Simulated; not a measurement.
# Fe2O4, PBE: a self-consistent calculation at fixed positions

Program: an electronic-structure code (development build), plane waves with its own PAW datasets. The cell is a known structure type with other elements put in, at an estimated volume. It was generated, and needn't be a real material.

## Input

Lengths are in Å, energies in eV and positions fractional. Keys for the starting density, mixing and convergence are left out.

```yaml
crystal:
  lattice:
    - [4.54552678, 0.0, 0.0]
    - [0.0, 4.54552678, 0.0]
    - [0.0, 0.0, 2.98800965]
  atoms:
    - { symbol: Fe, position: [0.0, 0.0, 0.0], spin: 4.0 }
    - { symbol: Fe, position: [0.5, 0.5, 0.5], spin: 4.0 }
    - { symbol: O, position: [0.304, 0.304, 0.0] }
    - { symbol: O, position: [0.696, 0.696, 0.0] }
    - { symbol: O, position: [0.804, 0.196, 0.5] }
    - { symbol: O, position: [0.196, 0.804, 0.5] }
kpoints:
  mp_grid: { grid: [4, 4, 6], shift: [0.0, 0.0, 0.0] }
magnetization:
  spin_polarized: true
scf:
  occupations: { method: fermi_dirac, width: 0.091 }
hamiltonian:
  pseudopotentials: { kind: paw }
  xc: pbe
basis:
  ecutwfc: 420
```

## Result

- Free energy: -11227.5739 eV per cell, -1871.2623 eV per atom (its zero depends on the PAW datasets)
- Energy extrapolated to zero smearing: -11227.5114 eV per cell
- Valence electrons: 56
- k-points at the start of the run: 52 (the crystal's symmetry wasn't imposed)
- Spin: collinear
- Total spin moment of the cell: about 0.0 μB

Electrons near each atom are the smooth valence density's integral over a sphere (radii in Å: Fe 1.40, O 0.95). The spheres may overlap, only waves up to 11 Å⁻¹ are summed, and the values aren't ionic charges. The spin moments are the program's own, from other spheres that don't overlap.

| Atom | Electrons | Spin moment, μB |
|---|---|---|
| Fe 1 | 16.34 | -1.94 |
| Fe 2 | 16.34 | 1.94 |
| O 3 | 5.59 | 0.05 |
| O 4 | 5.59 | 0.05 |
| O 5 | 5.59 | -0.05 |
| O 6 | 5.59 | -0.05 |

Long-wave Fourier components of the smooth valence density, as its integral over the cell times exp(-iG·r), in electrons:

| h k l | d, Å | Re | Im |
|---|---|---|---|
| 1 1 0 | 3.214 | 25.1 | 0.00 |
| 1 -1 0 | 3.214 | 25.1 | 0.00 |
| 0 1 1 | 2.497 | 14.9 | 0.00 |
| 0 1 -1 | 2.497 | 14.9 | 0.00 |
| 1 0 1 | 2.497 | 14.9 | 0.00 |
| 1 0 -1 | 2.497 | 14.9 | 0.00 |
| 0 2 0 | 2.273 | 7.92 | 0.00 |
| 2 0 0 | 2.273 | 7.92 | 0.00 |
| 1 1 1 | 2.188 | -11.9 | 0.00 |
| 1 1 -1 | 2.188 | -11.9 | 0.00 |
| 1 -1 1 | 2.188 | 11.9 | 0.00 |
| 1 -1 -1 | 2.188 | 11.9 | 0.00 |
| 1 2 0 | 2.033 | 7.25 | 0.00 |
| 1 -2 0 | 2.033 | -7.25 | 0.00 |

This state isn't known to be the ground state.
